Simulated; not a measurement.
# YKS2, a composed functional: a self-consistent calculation at fixed positions

Program: an electronic-structure code (development build), plane waves with its own PAW datasets. The cell is a slab in vacuum. It was generated, and needn't be a real material.

## Input

Lengths are in Å, energies in eV and positions fractional. Keys for the starting density, mixing and convergence are left out.

```yaml
crystal:
  lattice:
    - [4.173853, 0.0, 0.0]
    - [-2.028809, -3.599661, 0.0]
    - [0.0, 0.0, 15.316342]
  atoms:
    - { symbol: "Y", position: [0.612206, 0.36527, 0.162963] }
    - { symbol: K, position: [0.269908, 0.640177, 0.403407] }
    - { symbol: S, position: [0.927899, 0.986491, 0.258631] }
    - { symbol: S, position: [0.264677, 0.692257, 0.072105] }
kpoints:
  mp_grid: { grid: [5, 5, 1], shift: [0.0, 0.0, 0.0] }
magnetization:
  spin_polarized: false
scf:
  occupations: { method: fermi_dirac }
  lower_state_search: "off"
hamiltonian:
  pseudopotentials: { kind: paw }
  xc: { exchange: { pbe: 0.71, b88: 0.29 }, correlation: pbe }
basis:
  ecutwfc: 420
```

## Result

- Free energy: -7203.7310 eV per cell, -1800.9327 eV per atom (its zero depends on the PAW datasets)
- Energy extrapolated to zero smearing: -7203.7057 eV per cell
- Valence electrons: 32
- k-points at the start of the run: 13
- Spin: not polarised

Electrons near each atom are the smooth valence density's integral over a sphere (radii in Å: Y 1.40, K 1.40, S 1.32). The spheres may overlap, only waves up to 11 Å⁻¹ are summed, and the values aren't ionic charges.

| Atom | Electrons |
|---|---|
| Y 1 | 8.78 |
| K 2 | 7.82 |
| S 3 | 5.34 |
| S 4 | 5.27 |

Long-wave Fourier components of the smooth valence density, as its integral over the cell times exp(-iG·r), in electrons:

| h k l | d, Å | Re | Im |
|---|---|---|---|
| 0 0 1 | 15.316 | 3.49 | -22.4 |
| 0 0 2 | 7.658 | -3.72 | -4.51 |
| 0 0 3 | 5.105 | -4.33 | -7.21 |
| 0 0 4 | 3.829 | -5.76 | 4.89 |
| 1 0 0 | 3.636 | -2.60 | -3.70 |
| 0 1 0 | 3.600 | -5.54 | 3.43 |
| 1 -1 0 | 3.586 | -3.70 | 0.84 |
| 1 0 1 | 3.538 | -2.17 | 5.06 |
| 1 0 -1 | 3.538 | -2.45 | 2.18 |
| 0 1 1 | 3.504 | -0.05 | -0.52 |
| 0 1 -1 | 3.504 | -0.72 | -5.85 |
| 1 -1 1 | 3.491 | -0.56 | -5.00 |
| 1 -1 -1 | 3.491 | 1.31 | -5.63 |
| 1 0 2 | 3.285 | 4.60 | -3.01 |

This state isn't known to be the ground state.
